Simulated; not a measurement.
# Al4Pt2Li2H2Cu2Sr, r2SCAN: a self-consistent calculation at fixed positions

Program: an electronic-structure code (development build), plane waves with its own PAW datasets. The cell is a stack of two films. It was generated, and needn't be a real material.

## Input

Lengths are in Å, energies in eV and positions fractional. Keys for the starting density, mixing and convergence are left out.

```yaml
crystal:
  lattice:
    - [4.433492, -0.017348, 0.038278]
    - [2.231768, -3.826947, 0.023597]
    - [0.106412, -0.014311, 12.280833]
  atoms:
    - { symbol: Al, position: [0.110088, 0.405467, 0.033964] }
    - { symbol: Al, position: [0.779411, 0.063583, 0.303266] }
    - { symbol: Al, position: [0.440897, 0.735347, 0.167561] }
    - { symbol: Al, position: [0.098382, 0.404264, 0.440975] }
    - { symbol: Pt, position: [0.110948, 0.389571, 0.235834] }
    - { symbol: Pt, position: [0.789077, 0.056306, 0.507186] }
    - { symbol: Li, position: [0.778823, 0.059099, 0.100277] }
    - { symbol: Li, position: [0.443888, 0.728688, 0.369778] }
    - { symbol: H, position: [0.185007, 0.82241, 0.913895] }
    - { symbol: H, position: [0.508434, 0.16568, 0.833071] }
    - { symbol: Cu, position: [0.184595, 0.818507, 0.650076] }
    - { symbol: Cu, position: [0.511103, 0.161832, 0.686677] }
    - { symbol: Sr, position: [0.846941, 0.490278, 0.873526] }
kpoints:
  mp_grid: { grid: [5, 5, 2], shift: [0.0, 0.0, 0.0] }
magnetization:
  spin_polarized: false
scf:
  occupations: { method: fermi_dirac, width: 0.0172 }
  lower_state_search: "off"
hamiltonian:
  pseudopotentials: { kind: paw }
  xc: r2scan
basis:
  ecutwfc: 500
```

## Result

- Free energy: -44495.3504 eV per cell, -3422.7193 eV per atom (its zero depends on the PAW datasets)
- Energy extrapolated to zero smearing: -44495.3474 eV per cell
- Valence electrons: 104
- k-points at the start of the run: 26
- Spin: not polarised

Electrons near each atom are the smooth valence density's integral over a sphere (radii in Å: Al 1.40, Pt 1.40, Li 1.40, H 0.66, Cu 1.40, Sr 1.40). The spheres may overlap, only waves up to 11 Å⁻¹ are summed, and the values aren't ionic charges.

| Atom | Electrons |
|---|---|
| Al 1 | 2.34 |
| Al 2 | 2.26 |
| Al 3 | 2.10 |
| Al 4 | 2.08 |
| Pt 5 | 17.25 |
| Pt 6 | 17.14 |
| Li 7 | 2.97 |
| Li 8 | 2.96 |
| H 9 | 0.58 |
| H 10 | 0.63 |
| Cu 11 | 18.46 |
| Cu 12 | 18.53 |
| Sr 13 | 8.21 |

Long-wave Fourier components of the smooth valence density, as its integral over the cell times exp(-iG·r), in electrons:

| h k l | d, Å | Re | Im |
|---|---|---|---|
| 0 0 1 | 12.279 | -25.2 | 13.5 |
| 0 0 2 | 6.140 | -16.5 | -24.0 |
| 0 0 3 | 4.093 | 9.48 | 14.6 |
| 1 1 0 | 3.847 | 1.24 | 20.4 |
| 1 0 0 | 3.821 | 5.81 | -4.38 |
| 0 1 0 | 3.818 | 13.0 | -11.5 |
| 1 1 1 | 3.688 | -26.7 | -1.44 |
| 1 0 1 | 3.663 | 3.36 | -16.7 |
| 1 1 -1 | 3.654 | -5.67 | -32.1 |
| 0 1 1 | 3.648 | -27.4 | 17.5 |
| 0 1 -1 | 3.644 | -16.5 | -19.5 |
| 1 0 -1 | 3.634 | 3.41 | 14.9 |
| 1 1 2 | 3.284 | 34.0 | -9.82 |
| 1 0 2 | 3.264 | -9.83 | 25.7 |

This state isn't known to be the ground state.
